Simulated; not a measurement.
# Cl8Ag6Sb2, r2SCAN: a self-consistent calculation at fixed positions

Program: an electronic-structure code (development build), plane waves with its own PAW datasets. The cell is a known structure type with other elements put in, at an estimated volume. It was generated, and needn't be a real material.

## Input

Lengths are in Å, energies in eV and positions fractional. Keys for the starting density, mixing and convergence are left out.

```yaml
crystal:
  lattice:
    - [7.434373, 0.0, 0.0]
    - [0.0, 7.434373, 0.0]
    - [0.0, 0.0, 7.434373]
  atoms:
    - { symbol: Cl, position: [0.35, 0.35, 0.35] }
    - { symbol: Cl, position: [0.85, 0.15, 0.15] }
    - { symbol: Cl, position: [0.65, 0.65, 0.35] }
    - { symbol: Cl, position: [0.15, 0.85, 0.15] }
    - { symbol: Cl, position: [0.35, 0.65, 0.65] }
    - { symbol: Cl, position: [0.85, 0.85, 0.85] }
    - { symbol: Cl, position: [0.65, 0.35, 0.65] }
    - { symbol: Cl, position: [0.15, 0.15, 0.85] }
    - { symbol: Ag, position: [0.5, 0.25, 0.0] }
    - { symbol: Ag, position: [0.75, 0.0, 0.5] }
    - { symbol: Ag, position: [0.5, 0.75, 0.0] }
    - { symbol: Ag, position: [0.25, 0.0, 0.5] }
    - { symbol: Ag, position: [0.0, 0.5, 0.25] }
    - { symbol: Ag, position: [0.0, 0.5, 0.75] }
    - { symbol: Sb, position: [0.0, 0.0, 0.0] }
    - { symbol: Sb, position: [0.5, 0.5, 0.5] }
kpoints:
  mp_grid: { grid: [3, 3, 3], shift: [0.0, 0.0, 0.0] }
magnetization:
  spin_polarized: false
scf:
  occupations: { method: gaussian, width: 0.0214 }
  lower_state_search: "off"
hamiltonian:
  pseudopotentials: { kind: paw }
  xc: r2scan
basis:
  ecutwfc: 500
```

## Result

- Free energy: -67262.5028 eV per cell, -4203.9064 eV per atom (its zero depends on the PAW datasets)
- Energy extrapolated to zero smearing: -67262.5004 eV per cell
- Valence electrons: 200
- k-points at the start of the run: 4
- Spin: not polarised

Electrons near each atom are the smooth valence density's integral over a sphere (radii in Å: Cl 1.28, Ag 1.40, Sb 1.40). The spheres may overlap, only waves up to 11 Å⁻¹ are summed, and the values aren't ionic charges.

| Atom | Electrons |
|---|---|
| Cl 1 | 6.66 |
| Cl 2 | 6.66 |
| Cl 3 | 6.66 |
| Cl 4 | 6.66 |
| Cl 5 | 6.66 |
| Cl 6 | 6.66 |
| Cl 7 | 6.66 |
| Cl 8 | 6.66 |
| Ag 9 | 17.93 |
| Ag 10 | 17.93 |
| Ag 11 | 17.93 |
| Ag 12 | 17.93 |
| Ag 13 | 17.93 |
| Ag 14 | 17.93 |
| Sb 15 | 15.37 |
| Sb 16 | 15.37 |

Long-wave Fourier components of the smooth valence density, as its integral over the cell times exp(-iG·r), in electrons:

| h k l | d, Å | Re | Im |
|---|---|---|---|
| 0 1 1 | 5.257 | 6.14 | 0.00 |
| 0 1 -1 | 5.257 | 6.14 | 0.00 |
| 1 0 1 | 5.257 | 6.14 | 0.00 |
| 1 0 -1 | 5.257 | 6.14 | 0.00 |
| 1 1 0 | 5.257 | 6.14 | 0.00 |
| 1 -1 0 | 5.257 | 6.14 | 0.00 |
| 0 0 2 | 3.717 | 39.2 | 0.00 |
| 0 2 0 | 3.717 | 39.2 | 0.00 |
| 2 0 0 | 3.717 | 39.2 | 0.00 |
| 0 1 2 | 3.325 | 54.2 | 0.00 |
| 0 1 -2 | 3.325 | 54.2 | 0.00 |
| 0 2 1 | 3.325 | -54.2 | 0.00 |
| 0 2 -1 | 3.325 | -54.2 | 0.00 |
| 1 0 2 | 3.325 | -54.2 | 0.00 |

This state isn't known to be the ground state.
